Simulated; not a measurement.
# Zr8, a composed functional: a self-consistent calculation at fixed positions

Program: an electronic-structure code (development build), plane waves with its own PAW datasets. The cell is strained, with displaced atoms. It was generated, and needn't be a real material.

## Input

Lengths are in Å, energies in eV and positions fractional. Keys for the starting density, mixing and convergence are left out.

```yaml
crystal:
  lattice:
    - [3.253605, 5.54829, 0.133179]
    - [-3.267287, 5.556189, 0.154109]
    - [-0.016665, 0.132072, 5.233644]
  atoms:
    - { symbol: Zr, position: [0.190791, 0.115196, 0.255366] }
    - { symbol: Zr, position: [0.159887, 0.679728, 0.21321] }
    - { symbol: Zr, position: [0.607022, 0.167453, 0.258212] }
    - { symbol: Zr, position: [0.643837, 0.66508, 0.236601] }
    - { symbol: Zr, position: [0.365952, 0.330106, 0.789136] }
    - { symbol: Zr, position: [0.340624, 0.83354, 0.825568] }
    - { symbol: Zr, position: [0.802524, 0.345964, 0.730125] }
    - { symbol: Zr, position: [0.820336, 0.818541, 0.779364] }
kpoints:
  mp_grid: { grid: [2, 2, 2], shift: [0, 0, 0] }
magnetization:
  spin_polarized: false
scf:
  occupations: { method: cold, width: 0.0276 }
hamiltonian:
  pseudopotentials: { kind: paw }
  xc: { exchange: pbesol, correlation: pbesol, exx: { coeff: 0.132 } }
basis:
  ecutwfc: 420
```

## Result

The hybrid ran on the mesh above. Its free energy and density were then corrected to a 3×3×4 mesh, by adding the change that a PBEsol run showed between the two meshes.

- Free energy: -33100.6139 eV per cell, -4137.5767 eV per atom (its zero depends on the PAW datasets)
- Valence electrons: 96
- k-points at the start of the run: 8
- Spin: not polarised

Electrons near each atom are the smooth valence density's integral over a sphere (radii in Å: Zr 1.40). The spheres may overlap, only waves up to 11 Å⁻¹ are summed, and the values aren't ionic charges.

| Atom | Electrons |
|---|---|
| Zr 1 | 10.12 |
| Zr 2 | 10.13 |
| Zr 3 | 10.10 |
| Zr 4 | 10.14 |
| Zr 5 | 10.12 |
| Zr 6 | 10.25 |
| Zr 7 | 9.98 |
| Zr 8 | 10.02 |

Long-wave Fourier components of the smooth valence density, as its integral over the cell times exp(-iG·r), in electrons:

| h k l | d, Å | Re | Im |
|---|---|---|---|
| 0 1 0 | 5.627 | 1.74 | 3.01 |
| 1 0 0 | 5.616 | -9.24 | -1.04 |
| 1 1 0 | 5.547 | 0.57 | -0.19 |
| 0 0 1 | 5.228 | 9.28 | -1.27 |
| 1 1 1 | 3.905 | -0.83 | 1.87 |
| 0 1 1 | 3.892 | 2.15 | 2.36 |
| 1 0 1 | 3.866 | -7.42 | -4.06 |
| 1 0 -1 | 3.788 | 3.20 | -5.87 |
| 0 1 -1 | 3.772 | -1.07 | 9.77 |
| 1 1 -1 | 3.711 | 1.24 | 0.59 |
| 1 -1 0 | 3.260 | -0.21 | -8.24 |
| 1 2 0 | 3.220 | 0.69 | -2.17 |
| 2 1 0 | 3.214 | 0.80 | -4.05 |
| 0 2 0 | 2.813 | -19.3 | -0.57 |

This state isn't known to be the ground state.
